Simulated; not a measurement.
# Nb2Br4Cu4, PBE: a self-consistent calculation at fixed positions

Program: an electronic-structure code (development build), plane waves with its own PAW datasets. The cell is a known structure type with other elements put in, then strained and with its atoms displaced. It was generated, and needn't be a real material.

## Input

Lengths are in Å, energies in eV and positions fractional. Keys for the starting density, mixing and convergence are left out.

```yaml
crystal:
  lattice:
    - [6.222825, -0.013426, 0.012256]
    - [3.123178, -5.465461, 0.003991]
    - [2.44704, -0.007713, -6.127669]
  atoms:
    - { symbol: Nb, position: [0.134618, 0.749155, 0.999486] }
    - { symbol: Nb, position: [0.849006, 0.255152, 0.029399] }
    - { symbol: Br, position: [0.939382, 0.640161, 0.741586] }
    - { symbol: Br, position: [0.407607, 0.576258, 0.258545] }
    - { symbol: Br, position: [0.018614, 0.405227, 0.264824] }
    - { symbol: Br, position: [0.615895, 0.399567, 0.733392] }
    - { symbol: Cu, position: [0.844589, 0.011463, 0.330491] }
    - { symbol: Cu, position: [0.156156, 0.982913, 0.667164] }
    - { symbol: Cu, position: [0.676386, 0.977585, 0.140422] }
    - { symbol: Cu, position: [0.372225, 0.984864, 0.854673] }
kpoints:
  mp_grid: { grid: [4, 4, 3], shift: [0.5, 0.0, 0.0] }
magnetization:
  spin_polarized: false
scf:
  occupations: { method: fermi_dirac }
  lower_state_search: "off"
hamiltonian:
  pseudopotentials: { kind: paw }
  xc: pbe
basis:
  ecutwfc: 420
```

## Result

- Free energy: -46734.3900 eV per cell, -4673.4390 eV per atom (its zero depends on the PAW datasets)
- Energy extrapolated to zero smearing: -46734.3172 eV per cell
- Valence electrons: 130
- k-points at the start of the run: 24
- Spin: not polarised

Electrons near each atom are the smooth valence density's integral over a sphere (radii in Å: Nb 1.40, Br 1.40, Cu 1.40). The spheres may overlap, only waves up to 11 Å⁻¹ are summed, and the values aren't ionic charges.

| Atom | Electrons |
|---|---|
| Nb 1 | 11.57 |
| Nb 2 | 11.60 |
| Br 3 | 6.08 |
| Br 4 | 6.22 |
| Br 5 | 6.12 |
| Br 6 | 6.12 |
| Cu 7 | 19.02 |
| Cu 8 | 18.60 |
| Cu 9 | 19.04 |
| Cu 10 | 18.59 |

Long-wave Fourier components of the smooth valence density, as its integral over the cell times exp(-iG·r), in electrons:

| h k l | d, Å | Re | Im |
|---|---|---|---|
| 0 0 1 | 6.133 | 24.6 | -1.74 |
| 0 1 0 | 5.459 | 51.9 | 5.11 |
| 1 1 0 | 5.119 | 18.0 | 1.73 |
| 1 0 0 | 5.103 | 14.0 | 5.48 |
| 1 1 1 | 4.771 | 31.3 | -0.50 |
| 1 0 1 | 4.756 | 29.8 | -1.89 |
| 0 1 1 | 4.079 | 0.42 | 3.89 |
| 0 1 -1 | 4.076 | 10.2 | 1.03 |
| 1 1 -1 | 3.418 | -45.6 | 3.02 |
| 1 0 -1 | 3.414 | -46.4 | 6.38 |
| 1 1 2 | 3.118 | 6.35 | -2.92 |
| 1 0 2 | 3.113 | 7.92 | -5.77 |
| 2 1 1 | 3.093 | 10.6 | 5.41 |
| 1 2 0 | 3.085 | -9.46 | -1.77 |

This state isn't known to be the ground state.
